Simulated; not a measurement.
# S4Nb2Pb2, r2SCAN: a self-consistent calculation at fixed positions

Program: an electronic-structure code (development build), plane waves with its own PAW datasets. The cell is a known structure type with other elements put in, at an estimated volume. It was generated, and needn't be a real material.

## Input

Lengths are in Å, energies in eV and positions fractional. Keys for the starting density, mixing and convergence are left out.

```yaml
crystal:
  lattice:
    - [3.413211, 0.0, 0.0]
    - [-1.706606, 2.955929, 0.0]
    - [0.0, 0.0, 17.836186]
  atoms:
    - { symbol: S, position: [0.0, 0.0, 0.16] }
    - { symbol: S, position: [0.0, 0.0, 0.66] }
    - { symbol: S, position: [0.0, 0.0, 0.34] }
    - { symbol: S, position: [0.0, 0.0, 0.84] }
    - { symbol: Nb, position: [0.3333, 0.6667, 0.25] }
    - { symbol: Nb, position: [0.6666, 0.3333, 0.75] }
    - { symbol: Pb, position: [0.0, 0.0, 0.0] }
    - { symbol: Pb, position: [0.0, 0.0, 0.5] }
kpoints:
  mp_grid: { grid: [6, 6, 1], shift: [0.0, 0.0, 0.5] }
magnetization:
  spin_polarized: false
scf:
  occupations: { method: cold, width: 0.049 }
  lower_state_search: "off"
hamiltonian:
  pseudopotentials: { kind: paw }
  xc: r2scan
basis:
  ecutwfc: 500
```

## Result

- Free energy: -36600.4333 eV per cell, -4575.0542 eV per atom (its zero depends on the PAW datasets)
- Energy extrapolated to zero smearing: -36600.4310 eV per cell
- Valence electrons: 78
- k-points at the start of the run: 13
- Spin: not polarised

Electrons near each atom are the smooth valence density's integral over a sphere (radii in Å: S 1.32, Nb 1.40, Pb 1.40). The spheres may overlap, only waves up to 11 Å⁻¹ are summed, and the values aren't ionic charges.

| Atom | Electrons |
|---|---|
| S 1 | 5.44 |
| S 2 | 5.44 |
| S 3 | 5.44 |
| S 4 | 5.44 |
| Nb 5 | 11.28 |
| Nb 6 | 11.28 |
| Pb 7 | 11.94 |
| Pb 8 | 11.94 |

Long-wave Fourier components of the smooth valence density, as its integral over the cell times exp(-iG·r), in electrons:

| h k l | d, Å | Re | Im |
|---|---|---|---|
| 0 0 2 | 8.918 | -7.51 | 0.00 |
| 0 0 4 | 4.459 | 28.4 | 0.00 |
| 0 0 6 | 2.973 | 11.8 | 0.00 |
| 0 1 0 | 2.956 | 18.2 | 0.00 |
| 1 0 0 | 2.956 | 18.2 | 0.00 |
| 1 -1 0 | 2.956 | 18.2 | 0.00 |
| 0 1 1 | 2.916 | 11.3 | 0.00 |
| 0 1 -1 | 2.916 | -11.3 | 0.00 |
| 1 0 1 | 2.916 | -11.2 | 0.00 |
| 1 0 -1 | 2.916 | 11.2 | 0.00 |
| 1 -1 1 | 2.916 | 11.2 | 0.00 |
| 1 -1 -1 | 2.916 | -11.2 | 0.00 |
| 0 1 2 | 2.806 | 16.1 | 0.00 |
| 0 1 -2 | 2.806 | 16.1 | 0.00 |

This state isn't known to be the ground state.
